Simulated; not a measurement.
# Ba5Cd2Sb4O2, a composed functional: a self-consistent calculation at fixed positions

Program: an electronic-structure code (development build), plane waves with its own PAW datasets. The cell is strained, with displaced atoms. It was generated, and needn't be a real material.

## Input

Lengths are in Å, energies in eV and positions fractional. Keys for the starting density, mixing and convergence are left out.

```yaml
crystal:
  lattice:
    - [0.050327, 4.787212, 0.108406]
    - [8.509673, -2.305538, -0.261489]
    - [-0.09971, 2.191747, -8.82392]
  atoms:
    - { symbol: Ba, position: [0.996735, 0.352146, 0.292001] }
    - { symbol: Ba, position: [0.99895, 0.656602, 0.696494] }
    - { symbol: Ba, position: [0.319499, 0.947657, 0.353395] }
    - { symbol: Ba, position: [0.680744, 0.053614, 0.653715] }
    - { symbol: Ba, position: [0.995662, 0.988515, 0.001232] }
    - { symbol: Cd, position: [0.256773, 0.396806, 0.870165] }
    - { symbol: Cd, position: [0.742735, 0.601812, 0.11801] }
    - { symbol: Sb, position: [0.360031, 0.686807, 0.972576] }
    - { symbol: Sb, position: [0.639732, 0.27221, 0.007692] }
    - { symbol: Sb, position: [0.449654, 0.355153, 0.534505] }
    - { symbol: Sb, position: [0.650573, 0.652563, 0.417972] }
    - { symbol: O, position: [0.119354, 0.936249, 0.658566] }
    - { symbol: O, position: [0.873232, 0.053344, 0.32834] }
kpoints:
  mp_grid: { grid: [4, 2, 2], shift: [0.5, 0.5, 0.5] }
magnetization:
  spin_polarized: false
scf:
  occupations: { method: fermi_dirac }
  lower_state_search: "off"
hamiltonian:
  pseudopotentials: { kind: paw }
  xc: { exchange: r2scan, correlation: pbe }
basis:
  ecutwfc: 500
```

## Result

- Free energy: -73500.7857 eV per cell, -5653.9066 eV per atom (its zero depends on the PAW datasets)
- Energy extrapolated to zero smearing: -73500.7825 eV per cell
- Valence electrons: 162
- k-points at the start of the run: 8
- Spin: not polarised

Electrons near each atom are the smooth valence density's integral over a sphere (radii in Å: Ba 1.40, Cd 1.40, Sb 1.40, O 0.95). The spheres may overlap, only waves up to 11 Å⁻¹ are summed, and the values aren't ionic charges.

| Atom | Electrons |
|---|---|
| Ba 1 | 7.46 |
| Ba 2 | 7.46 |
| Ba 3 | 7.42 |
| Ba 4 | 7.40 |
| Ba 5 | 7.38 |
| Cd 6 | 18.81 |
| Cd 7 | 18.85 |
| Sb 8 | 13.33 |
| Sb 9 | 13.26 |
| Sb 10 | 13.27 |
| Sb 11 | 13.28 |
| O 12 | 5.67 |
| O 13 | 5.64 |

Long-wave Fourier components of the smooth valence density, as its integral over the cell times exp(-iG·r), in electrons:

| h k l | d, Å | Re | Im |
|---|---|---|---|
| 0 0 1 | 8.872 | 16.1 | -1.46 |
| 0 1 0 | 8.536 | -28.4 | 0.45 |
| 0 1 1 | 6.185 | -8.03 | 0.49 |
| 0 1 -1 | 6.118 | -25.4 | -0.80 |
| 1 0 0 | 4.526 | -13.6 | 6.32 |
| 1 -1 0 | 4.486 | 24.2 | -5.31 |
| 1 0 1 | 4.436 | 30.5 | -3.38 |
| 0 0 2 | 4.436 | 26.6 | 6.91 |
| 1 -1 1 | 4.386 | -15.1 | 4.24 |
| 0 2 0 | 4.268 | 1.78 | -3.11 |
| 0 1 2 | 3.954 | -4.94 | -5.94 |
| 0 1 -2 | 3.918 | -20.6 | 1.46 |
| 0 2 1 | 3.862 | -27.3 | -6.87 |
| 0 2 -1 | 3.830 | 10.5 | -5.81 |

This state isn't known to be the ground state.
